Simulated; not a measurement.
# Sc3SnB, PBE: a self-consistent calculation at fixed positions

Program: an electronic-structure code (development build), plane waves with its own PAW datasets. The cell is strained, with displaced atoms. It was generated, and needn't be a real material.

## Input

Lengths are in Å, energies in eV and positions fractional. Keys for the starting density, mixing and convergence are left out.

```yaml
crystal:
  lattice:
    - [4.404863, 0.031623, 0.056487]
    - [0.031623, 4.39371, 0.114338]
    - [0.056487, 0.114338, 4.51195]
  atoms:
    - { symbol: Sc, position: [0.003923, 0.519411, 0.500359] }
    - { symbol: Sc, position: [0.501757, 0.0035, 0.4962] }
    - { symbol: Sc, position: [0.497089, 0.493992, 0.999721] }
    - { symbol: Sn, position: [0.012661, 0.008887, 0.997974] }
    - { symbol: B, position: [0.493652, 0.498983, 0.499455] }
kpoints:
  mp_grid: { grid: [4, 4, 4], shift: [0.5, 0.0, 0.5] }
magnetization:
  spin_polarized: false
scf:
  occupations: { method: fermi_dirac, width: 0.0326 }
  lower_state_search: "off"
hamiltonian:
  pseudopotentials: { kind: paw }
  xc: pbe
basis:
  ecutwfc: 420
```

## Result

- Free energy: -12589.8829 eV per cell, -2517.9766 eV per atom (its zero depends on the PAW datasets)
- Energy extrapolated to zero smearing: -12589.8809 eV per cell
- Valence electrons: 50
- k-points at the start of the run: 32
- Spin: not polarised

Electrons near each atom are the smooth valence density's integral over a sphere (radii in Å: Sc 1.40, Sn 1.40, B 1.15). The spheres may overlap, only waves up to 11 Å⁻¹ are summed, and the values aren't ionic charges.

| Atom | Electrons |
|---|---|
| Sc 1 | 9.87 |
| Sc 2 | 9.87 |
| Sc 3 | 9.81 |
| Sn 4 | 12.45 |
| B 5 | 3.19 |

Long-wave Fourier components of the smooth valence density, as its integral over the cell times exp(-iG·r), in electrons:

| h k l | d, Å | Re | Im |
|---|---|---|---|
| 0 0 1 | 4.506 | 0.07 | -0.04 |
| 1 0 0 | 4.404 | 0.04 | -1.22 |
| 0 1 0 | 4.389 | 0.10 | -0.10 |
| 0 1 1 | 3.228 | 3.76 | -1.47 |
| 1 0 1 | 3.189 | 3.74 | -0.36 |
| 1 1 0 | 3.130 | 3.64 | 0.47 |
| 1 0 -1 | 3.111 | 3.60 | -0.90 |
| 1 -1 0 | 3.088 | 3.61 | -0.96 |
| 0 1 -1 | 3.067 | 3.50 | -1.27 |
| 1 1 1 | 2.638 | 22.8 | -1.51 |
| 1 -1 -1 | 2.570 | 22.3 | 0.07 |
| 1 -1 1 | 2.526 | 22.0 | 0.48 |
| 1 1 -1 | 2.508 | 21.7 | -1.85 |
| 0 0 2 | 2.253 | 21.0 | 0.38 |

This state isn't known to be the ground state.
